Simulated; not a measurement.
# Os4Ga8, a composed functional: a self-consistent calculation at fixed positions

Program: an electronic-structure code (development build), plane waves with its own PAW datasets. The cell is strained, with displaced atoms. It was generated, and needn't be a real material.

## Input

Lengths are in Å, energies in eV and positions fractional. Keys for the starting density, mixing and convergence are left out.

```yaml
crystal:
  lattice:
    - [-4.074663, 4.690225, 4.32186]
    - [-0.000812, -2.346932, 4.323068]
    - [4.076198, 2.347079, -0.000685]
  atoms:
    - { symbol: Os, position: [0.007528, 0.996627, 0.987548] }
    - { symbol: Os, position: [0.494282, 0.499519, 0.499947] }
    - { symbol: Os, position: [0.120723, 0.37917, 0.630114] }
    - { symbol: Os, position: [0.628099, 0.877526, 0.123953] }
    - { symbol: Ga, position: [0.333655, 0.66675, 0.997371] }
    - { symbol: Ga, position: [0.84094, 0.16148, 0.499939] }
    - { symbol: Ga, position: [0.159637, 0.841138, 0.500052] }
    - { symbol: Ga, position: [0.668154, 0.333626, 0.012188] }
    - { symbol: Ga, position: [0.29635, 0.208315, 0.133301] }
    - { symbol: Ga, position: [0.784996, 0.713784, 0.63248] }
    - { symbol: Ga, position: [0.458987, 0.037391, 0.626831] }
    - { symbol: Ga, position: [0.959753, 0.537786, 0.128818] }
kpoints:
  mp_grid: { grid: [3, 4, 4], shift: [0.5, 0.5, 0.5] }
magnetization:
  spin_polarized: false
scf:
  occupations: { method: cold, width: 0.2152 }
  lower_state_search: "off"
hamiltonian:
  pseudopotentials: { kind: paw }
  xc: { exchange: { slater: 0.2, b88: 0.8 }, correlation: pbe }
basis:
  ecutwfc: 420
```

## Result

- Free energy: -75529.7656 eV per cell, -6294.1471 eV per atom (its zero depends on the PAW datasets)
- Energy extrapolated to zero smearing: -75529.7656 eV per cell
- Valence electrons: 168
- k-points at the start of the run: 24
- Spin: not polarised

Electrons near each atom are the smooth valence density's integral over a sphere (radii in Å: Os 1.40, Ga 1.40). The spheres may overlap, only waves up to 11 Å⁻¹ are summed, and the values aren't ionic charges.

| Atom | Electrons |
|---|---|
| Os 1 | 15.08 |
| Os 2 | 15.04 |
| Os 3 | 15.06 |
| Os 4 | 15.07 |
| Ga 5 | 12.59 |
| Ga 6 | 12.61 |
| Ga 7 | 12.64 |
| Ga 8 | 12.57 |
| Ga 9 | 12.63 |
| Ga 10 | 12.59 |
| Ga 11 | 12.59 |
| Ga 12 | 12.58 |

Long-wave Fourier components of the smooth valence density, as its integral over the cell times exp(-iG·r), in electrons:

| h k l | d, Å | Re | Im |
|---|---|---|---|
| 1 0 0 | 7.357 | 0.68 | -0.54 |
| 0 1 0 | 4.703 | 1.02 | 0.36 |
| 0 0 1 | 4.538 | 0.13 | 0.53 |
| 1 1 0 | 4.323 | 0.00 | 0.04 |
| 1 0 -1 | 4.076 | -0.88 | -0.96 |
| 0 1 -1 | 3.681 | 2.78 | 0.77 |
| 1 0 1 | 3.680 | 1.35 | 3.16 |
| 1 -1 0 | 3.679 | 2.53 | 2.29 |
| 2 0 0 | 3.679 | 3.36 | -2.26 |
| 1 1 -1 | 3.645 | -0.86 | -0.13 |
| 2 1 0 | 3.182 | 1.32 | -2.19 |
| 2 0 -1 | 3.032 | -2.27 | -2.13 |
| 1 -1 1 | 3.025 | -2.98 | -0.05 |
| 2 1 -1 | 2.966 | -1.77 | -1.48 |

This state isn't known to be the ground state.
